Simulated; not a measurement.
# Au2Zn2O8H2, r2SCAN: a self-consistent calculation at fixed positions

Program: an electronic-structure code (development build), plane waves with its own PAW datasets. The cell is a slab in vacuum. It was generated, and needn't be a real material.

## Input

Lengths are in Å, energies in eV and positions fractional. Keys for the starting density, mixing and convergence are left out.

```yaml
crystal:
  lattice:
    - [5.697519, 0.0, 0.0]
    - [0.064279, 5.481899, 0.0]
    - [0.0, 0.0, 20.44986176]
  atoms:
    - { symbol: Au, position: [0.54352, 0.680933, 0.52375602] }
    - { symbol: Au, position: [0.617624, 0.134636, 0.41565073] }
    - { symbol: Zn, position: [0.087078, 0.914114, 0.47802829] }
    - { symbol: Zn, position: [0.081052, 0.406558, 0.47393832] }
    - { symbol: O, position: [0.266777, 0.658009, 0.51563994] }
    - { symbol: O, position: [0.044114, 0.185907, 0.53770889] }
    - { symbol: O, position: [0.53096, 0.48701, 0.58055044] }
    - { symbol: O, position: [0.74157, 0.939277, 0.45052499] }
    - { symbol: O, position: [0.430858, 0.471898, 0.49599322] }
    - { symbol: O, position: [0.875332, 0.981385, 0.551363] }
    - { symbol: O, position: [0.218632, 0.15256, 0.42471169] }
    - { symbol: O, position: [0.877284, 0.672502, 0.46009676] }
    - { symbol: H, position: [0.537739, 0.170085, 0.58434927] }
    - { symbol: H, position: [0.725946, 0.638832, 0.45137497] }
kpoints:
  mp_grid: { grid: [3, 4, 1], shift: [0.5, 0.0, 0.0] }
magnetization:
  spin_polarized: false
scf:
  occupations: { method: gaussian, width: 0.033 }
  lower_state_search: "off"
hamiltonian:
  pseudopotentials: { kind: paw }
  xc: r2scan
efield:
  axis: 3
  dipole_correction: true
basis:
  ecutwfc: 500
```

## Result

- Free energy: -37505.7804 eV per cell, -2678.9843 eV per atom (its zero depends on the PAW datasets)
- Energy extrapolated to zero smearing: -37505.7803 eV per cell
- Valence electrons: 112
- k-points at the start of the run: 7
- Spin: not polarised

Electrons near each atom are the smooth valence density's integral over a sphere (radii in Å: Au 1.40, Zn 1.40, O 0.95, H 0.66). The spheres may overlap, only waves up to 11 Å⁻¹ are summed, and the values aren't ionic charges.

| Atom | Electrons |
|---|---|
| Au 1 | 21.79 |
| Au 2 | 19.35 |
| Zn 3 | 12.81 |
| Zn 4 | 12.59 |
| O 5 | 6.40 |
| O 6 | 5.72 |
| O 7 | 6.06 |
| O 8 | 6.60 |
| O 9 | 6.84 |
| O 10 | 5.60 |
| O 11 | 5.66 |
| O 12 | 6.10 |
| H 13 | 0.38 |
| H 14 | 1.32 |

Long-wave Fourier components of the smooth valence density, as its integral over the cell times exp(-iG·r), in electrons:

| h k l | d, Å | Re | Im |
|---|---|---|---|
| 0 0 1 | 20.450 | -105 | -9.40 |
| 0 0 2 | 10.225 | 86.9 | 15.9 |
| 0 0 3 | 6.817 | -62.0 | -17.8 |
| 1 0 0 | 5.697 | -6.96 | 5.15 |
| 1 0 1 | 5.488 | 7.65 | -4.34 |
| 1 0 -1 | 5.488 | 2.46 | -2.75 |
| 0 1 0 | 5.482 | 3.73 | 2.67 |
| 0 1 1 | 5.295 | -9.55 | -13.5 |
| 0 1 -1 | 5.295 | 5.27 | 4.23 |
| 0 0 4 | 5.112 | 36.7 | 15.3 |
| 1 0 2 | 4.977 | -4.27 | 1.67 |
| 1 0 -2 | 4.977 | 4.03 | -3.10 |
| 0 1 2 | 4.831 | 10.5 | 24.6 |
| 0 1 -2 | 4.831 | -14.6 | -5.21 |

This state isn't known to be the ground state.
